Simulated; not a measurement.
# MgOHF, HSE06: a self-consistent calculation at fixed positions

Program: an electronic-structure code (development build), plane waves with its own PAW datasets. The system is an isolated atom, molecule or cluster in a periodic box.

## Input

Lengths are in Å, energies in eV and positions fractional. Keys for the starting density, mixing and convergence are left out.

```yaml
crystal:
  lattice:
    - [9.71696, 0.0, 0.0]
    - [0.0, 11.946847, 0.0]
    - [0.0, 0.0, 10.233883]
  atoms:
    - { symbol: Mg, position: [0.499550121, 0.510996039, 0.538676619] }
    - { symbol: O, position: [0.416455791, 0.372639171, 0.466035558] }
    - { symbol: H, position: [0.475778104, 0.338724033, 0.395420206] }
    - { symbol: F, position: [0.583544209, 0.661275967, 0.604579794] }
kpoints:
  mp_grid: { grid: [1, 1, 1], shift: [0, 0, 0] }
magnetization:
  spin_polarized: false
scf:
  occupations: { method: fermi_dirac }
hamiltonian:
  pseudopotentials: { kind: paw }
  xc: hse06
basis:
  ecutwfc: 420
```

## Result

- Free energy: -3315.1387 eV per cell, -828.7847 eV per atom (its zero depends on the PAW datasets)
- Valence electrons: 24
- k-points at the start of the run: 1
- Spin: not polarised

Electrons near each atom are the smooth valence density's integral over a sphere (radii in Å: Mg 1.40, O 0.95, H 0.66, F 0.96). The spheres may overlap, only waves up to 11 Å⁻¹ are summed, and the values aren't ionic charges.

| Atom | Electrons |
|---|---|
| Mg 1 | 8.84 |
| O 2 | 5.76 |
| H 3 | 0.95 |
| F 4 | 6.66 |

Long-wave Fourier components of the smooth valence density, as its integral over the cell times exp(-iG·r), in electrons:

| h k l | d, Å | Re | Im |
|---|---|---|---|
| 0 1 0 | 11.947 | -17.6 | 1.59 |
| 0 0 1 | 10.234 | -21.2 | 4.77 |
| 1 0 0 | 9.717 | -21.4 | 0.32 |
| 0 1 1 | 7.772 | 10.7 | -3.66 |
| 0 1 -1 | 7.772 | 21.1 | 2.69 |
| 1 1 0 | 7.538 | 10.5 | -1.02 |
| 1 -1 0 | 7.538 | 21.4 | 1.74 |
| 1 0 1 | 7.047 | 16.0 | -3.93 |
| 1 0 -1 | 7.047 | 21.9 | 4.58 |
| 1 1 1 | 6.069 | -3.81 | 1.42 |
| 1 1 -1 | 6.069 | -16.0 | -1.83 |
| 1 -1 1 | 6.069 | -21.8 | 3.10 |
| 1 -1 -1 | 6.069 | -16.3 | -5.36 |
| 0 2 0 | 5.973 | 4.62 | -0.71 |

This state isn't known to be the ground state.
